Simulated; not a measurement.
# ReScSr2O6, PBE +U: a self-consistent calculation at fixed positions

Program: an electronic-structure code (development build), plane waves with its own PAW datasets. The cell is a known structure type with other elements put in, at an estimated volume. It was generated, and needn't be a real material.

## Input

Lengths are in Å, energies in eV and positions fractional. Keys for the starting density, mixing and convergence are left out.

```yaml
crystal:
  lattice:
    - [0.0, 4.08552474, 4.08552474]
    - [4.08552474, 0.0, 4.08552474]
    - [4.08552474, 4.08552474, 0.0]
  atoms:
    - { symbol: Re, position: [0.0, 0.0, 0.0], spin: 2.0 }
    - { symbol: Sc, position: [0.5, 0.5, 0.5] }
    - { symbol: Sr, position: [0.25, 0.25, 0.25] }
    - { symbol: Sr, position: [0.75, 0.75, 0.75] }
    - { symbol: O, position: [0.759452596, 0.240547404, 0.240547404] }
    - { symbol: O, position: [0.240547404, 0.759452596, 0.759452596] }
    - { symbol: O, position: [0.240547404, 0.759452596, 0.240547404] }
    - { symbol: O, position: [0.759452596, 0.240547404, 0.759452596] }
    - { symbol: O, position: [0.240547404, 0.240547404, 0.759452596] }
    - { symbol: O, position: [0.759452596, 0.759452596, 0.240547404] }
kpoints:
  mp_grid: { grid: [4, 4, 4], shift: [0.0, 0.0, 0.0] }
magnetization:
  spin_polarized: true
scf:
  occupations: { method: fermi_dirac, width: 0.0854 }
hamiltonian:
  pseudopotentials: { kind: paw }
  xc: pbe
  hubbard:
    projectors: all-electron-ortho-atomic
    sites: [{ species: Re, l: d, u_eff: 3.15 }]
basis:
  ecutwfc: 420
```

## Result

- Free energy: -23505.4058 eV per cell, -2350.5406 eV per atom (its zero depends on the PAW datasets)
- Energy extrapolated to zero smearing: -23505.3726 eV per cell
- Valence electrons: 82
- k-points at the start of the run: 8
- Spin: collinear
- Total spin moment of the cell: about 2.0 μB

Electrons near each atom are the smooth valence density's integral over a sphere (radii in Å: Re 1.40, Sc 1.40, Sr 1.40, O 0.95). The spheres may overlap, only waves up to 11 Å⁻¹ are summed, and the values aren't ionic charges. The spin moments are the program's own, from other spheres that don't overlap.

| Atom | Electrons | Spin moment, μB |
|---|---|---|
| Re 1 | 14.35 | 0.99 |
| Sc 2 | 10.01 | 0.04 |
| Sr 3 | 7.97 | 0.01 |
| Sr 4 | 7.97 | 0.01 |
| O 5 | 5.72 | 0.01 |
| O 6 | 5.72 | 0.01 |
| O 7 | 5.72 | 0.01 |
| O 8 | 5.72 | 0.01 |
| O 9 | 5.72 | 0.01 |
| O 10 | 5.72 | 0.01 |

Eigenvalues of the Hubbard occupation matrices (spin up; spin down):

- Re 1 5d: 0.41 0.41 0.82 0.82 0.82; 0.28 0.28 0.28 0.38 0.38

Long-wave Fourier components of the smooth valence density, as the integral over the cell of the density times exp(-iG·r), in electrons:

| h k l | d, Å | Re | Im |
|---|---|---|---|
| 0 0 1 | 4.718 | 4.78 | 0.00 |
| 0 1 0 | 4.718 | 4.78 | 0.00 |
| 1 0 0 | 4.718 | 4.78 | 0.00 |
| 1 1 1 | 4.718 | 4.78 | 0.00 |
| 0 1 1 | 4.085 | 16.2 | 0.00 |
| 1 0 1 | 4.085 | 16.2 | 0.00 |
| 1 1 0 | 4.085 | 16.2 | 0.00 |
| 0 1 -1 | 2.889 | 13.9 | 0.00 |
| 1 0 -1 | 2.889 | 13.9 | 0.00 |
| 1 1 2 | 2.889 | 13.9 | 0.00 |
| 1 2 1 | 2.889 | 13.9 | 0.00 |
| 1 -1 0 | 2.889 | 13.9 | 0.00 |
| 2 1 1 | 2.889 | 13.9 | 0.00 |
| 0 1 2 | 2.464 | 0.68 | 0.00 |

This state isn't known to be the ground state.
